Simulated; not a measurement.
# Se8Hg2Al2Ag4, PBE: a self-consistent calculation at fixed positions

Program: an electronic-structure code (development build), plane waves with its own PAW datasets. The cell is a known structure type with other elements put in, then strained and with its atoms displaced. It was generated, and needn't be a real material.

## Input

Lengths are in Å, energies in eV and positions fractional. Keys for the starting density, mixing and convergence are left out.

```yaml
crystal:
  lattice:
    - [8.308084, -0.028965, -0.021595]
    - [-0.025127, 7.277167, -0.079729]
    - [-0.017841, -0.075928, 6.898074]
  atoms:
    - { symbol: Se, position: [0.002748, 0.629538, 0.166388] }
    - { symbol: Se, position: [0.504507, 0.376983, 0.644686] }
    - { symbol: Hg, position: [0.991826, 0.68655, 0.504625] }
    - { symbol: Hg, position: [0.49862, 0.376698, 0.004222] }
    - { symbol: Se, position: [0.263821, 0.157082, 0.108275] }
    - { symbol: Se, position: [0.246443, 0.837224, 0.628723] }
    - { symbol: Se, position: [0.726929, 0.15587, 0.161589] }
    - { symbol: Se, position: [0.75834, 0.812672, 0.623136] }
    - { symbol: Al, position: [0.991706, 0.341224, 0.037277] }
    - { symbol: Al, position: [0.483825, 0.657135, 0.547375] }
    - { symbol: Ag, position: [0.252991, 0.176305, 0.473493] }
    - { symbol: Ag, position: [0.260872, 0.860182, 0.004085] }
    - { symbol: Ag, position: [0.746829, 0.176939, 0.51046] }
    - { symbol: Ag, position: [0.769726, 0.832634, 0.984891] }
    - { symbol: Se, position: [0.989024, 0.318932, 0.638182] }
    - { symbol: Se, position: [0.487809, 0.668252, 0.169341] }
kpoints:
  mp_grid: { grid: [2, 3, 3], shift: [0.5, 0.0, 0.0] }
magnetization:
  spin_polarized: false
scf:
  occupations: { method: fermi_dirac }
  lower_state_search: "off"
hamiltonian:
  pseudopotentials: { kind: paw }
  xc: pbe
basis:
  ecutwfc: 420
```

## Result

- Free energy: -102818.5151 eV per cell, -6426.1572 eV per atom (its zero depends on the PAW datasets)
- Energy extrapolated to zero smearing: -102818.3693 eV per cell
- Valence electrons: 250
- k-points at the start of the run: 9
- Spin: not polarised

Electrons near each atom are the smooth valence density's integral over a sphere (radii in Å: Se 1.40, Hg 1.40, Al 1.40, Ag 1.40). The spheres may overlap, only waves up to 11 Å⁻¹ are summed, and the values aren't ionic charges.

| Atom | Electrons |
|---|---|
| Se 1 | 15.23 |
| Se 2 | 15.24 |
| Hg 3 | 18.88 |
| Hg 4 | 18.76 |
| Se 5 | 15.22 |
| Se 6 | 15.11 |
| Se 7 | 15.01 |
| Se 8 | 15.24 |
| Al 9 | 1.93 |
| Al 10 | 2.28 |
| Ag 11 | 18.01 |
| Ag 12 | 18.20 |
| Ag 13 | 18.18 |
| Ag 14 | 18.00 |
| Se 15 | 15.00 |
| Se 16 | 15.09 |

Long-wave Fourier components of the smooth valence density, as its integral over the cell times exp(-iG·r), in electrons:

| h k l | d, Å | Re | Im |
|---|---|---|---|
| 1 0 0 | 8.308 | -2.07 | 0.52 |
| 0 1 0 | 7.276 | 8.54 | 2.87 |
| 0 0 1 | 6.897 | -5.26 | -3.99 |
| 1 -1 0 | 5.493 | 6.75 | -29.5 |
| 1 1 0 | 5.455 | 4.59 | 20.4 |
| 1 0 -1 | 5.320 | -27.4 | -9.73 |
| 1 0 1 | 5.293 | -36.5 | -3.14 |
| 0 1 -1 | 5.061 | 3.55 | 19.2 |
| 0 1 1 | 4.951 | -0.23 | 17.9 |
| 1 -1 1 | 4.324 | 14.8 | 7.09 |
| 1 1 -1 | 4.320 | 5.73 | -8.61 |
| 1 -1 -1 | 4.269 | 14.1 | -9.02 |
| 1 1 1 | 4.237 | 11.1 | 3.08 |
| 2 0 0 | 4.154 | -26.7 | 9.81 |

This state isn't known to be the ground state.
